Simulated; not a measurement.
# Ga12Y2, r2SCAN: a self-consistent calculation at fixed positions

Program: an electronic-structure code (development build), plane waves with its own PAW datasets. The cell is a known structure type with other elements put in, at an estimated volume, with no exact symmetry. It was generated, and needn't be a real material.

## Input

Lengths are in Å, energies in eV and positions fractional. Keys for the starting density, mixing and convergence are left out.

```yaml
crystal:
  lattice:
    - [5.79544983, -0.09478934, -0.02975272]
    - [-0.09478934, 6.14945076, -0.01140202]
    - [-0.0377681, -0.01447331, 7.63444554]
  atoms:
    - { symbol: Ga, position: [0.989258, 0.972384, 0.168885] }
    - { symbol: Ga, position: [0.989145, 0.007374, 0.836817] }
    - { symbol: Ga, position: [0.497882, 0.500108, 0.842753] }
    - { symbol: Ga, position: [0.502113, 0.49277, 0.163146] }
    - { symbol: Ga, position: [0.688093, 0.190685, 0.34433] }
    - { symbol: Ga, position: [0.809002, 0.659101, 0.348236] }
    - { symbol: Ga, position: [0.299059, 0.809154, 0.350608] }
    - { symbol: Ga, position: [0.168315, 0.308435, 0.360017] }
    - { symbol: Ga, position: [0.690833, 0.805698, 0.637572] }
    - { symbol: Ga, position: [0.8258, 0.340782, 0.638385] }
    - { symbol: Ga, position: [0.308671, 0.178792, 0.653069] }
    - { symbol: Ga, position: [0.183746, 0.67342, 0.645802] }
    - { symbol: "Y", position: [0.002431, 0.503425, 0.999822] }
    - { symbol: "Y", position: [0.50658, 0.993219, 0.983295] }
kpoints:
  mp_grid: { grid: [3, 3, 3], shift: [0.5, 0.0, 0.5] }
magnetization:
  spin_polarized: false
scf:
  occupations: { method: gaussian, width: 0.0423 }
  lower_state_search: "off"
hamiltonian:
  pseudopotentials: { kind: paw }
  xc: r2scan
basis:
  ecutwfc: 500
```

## Result

- Free energy: -53206.9318 eV per cell, -3800.4951 eV per atom (its zero depends on the PAW datasets)
- Energy extrapolated to zero smearing: -53206.9290 eV per cell
- Valence electrons: 178
- k-points at the start of the run: 14
- Spin: not polarised

Electrons near each atom are the smooth valence density's integral over a sphere (radii in Å: Ga 1.40, Y 1.40). The spheres may overlap, only waves up to 11 Å⁻¹ are summed, and the values aren't ionic charges.

| Atom | Electrons |
|---|---|
| Ga 1 | 12.25 |
| Ga 2 | 12.21 |
| Ga 3 | 12.26 |
| Ga 4 | 12.28 |
| Ga 5 | 12.05 |
| Ga 6 | 12.14 |
| Ga 7 | 12.05 |
| Ga 8 | 12.04 |
| Ga 9 | 12.04 |
| Ga 10 | 12.02 |
| Ga 11 | 12.10 |
| Ga 12 | 12.05 |
| Y 13 | 8.85 |
| Y 14 | 8.81 |

Long-wave Fourier components of the smooth valence density, as its integral over the cell times exp(-iG·r), in electrons:

| h k l | d, Å | Re | Im |
|---|---|---|---|
| 0 0 1 | 7.634 | -14.5 | -0.45 |
| 0 1 0 | 6.147 | -4.85 | 1.42 |
| 1 0 0 | 5.793 | 3.52 | 1.87 |
| 0 1 -1 | 4.797 | 1.64 | 0.27 |
| 0 1 1 | 4.779 | 2.96 | 1.28 |
| 1 0 -1 | 4.638 | -5.50 | 1.62 |
| 1 0 1 | 4.592 | -0.88 | -0.26 |
| 1 -1 0 | 4.284 | 14.0 | -2.11 |
| 1 1 0 | 4.151 | 13.7 | -1.42 |
| 0 0 2 | 3.817 | -27.5 | 1.38 |
| 1 -1 -1 | 3.744 | 18.6 | -0.71 |
| 1 -1 1 | 3.729 | 13.1 | 2.07 |
| 1 1 -1 | 3.662 | 15.4 | 9.63 |
| 1 1 1 | 3.631 | 17.8 | 0.62 |

This state isn't known to be the ground state.
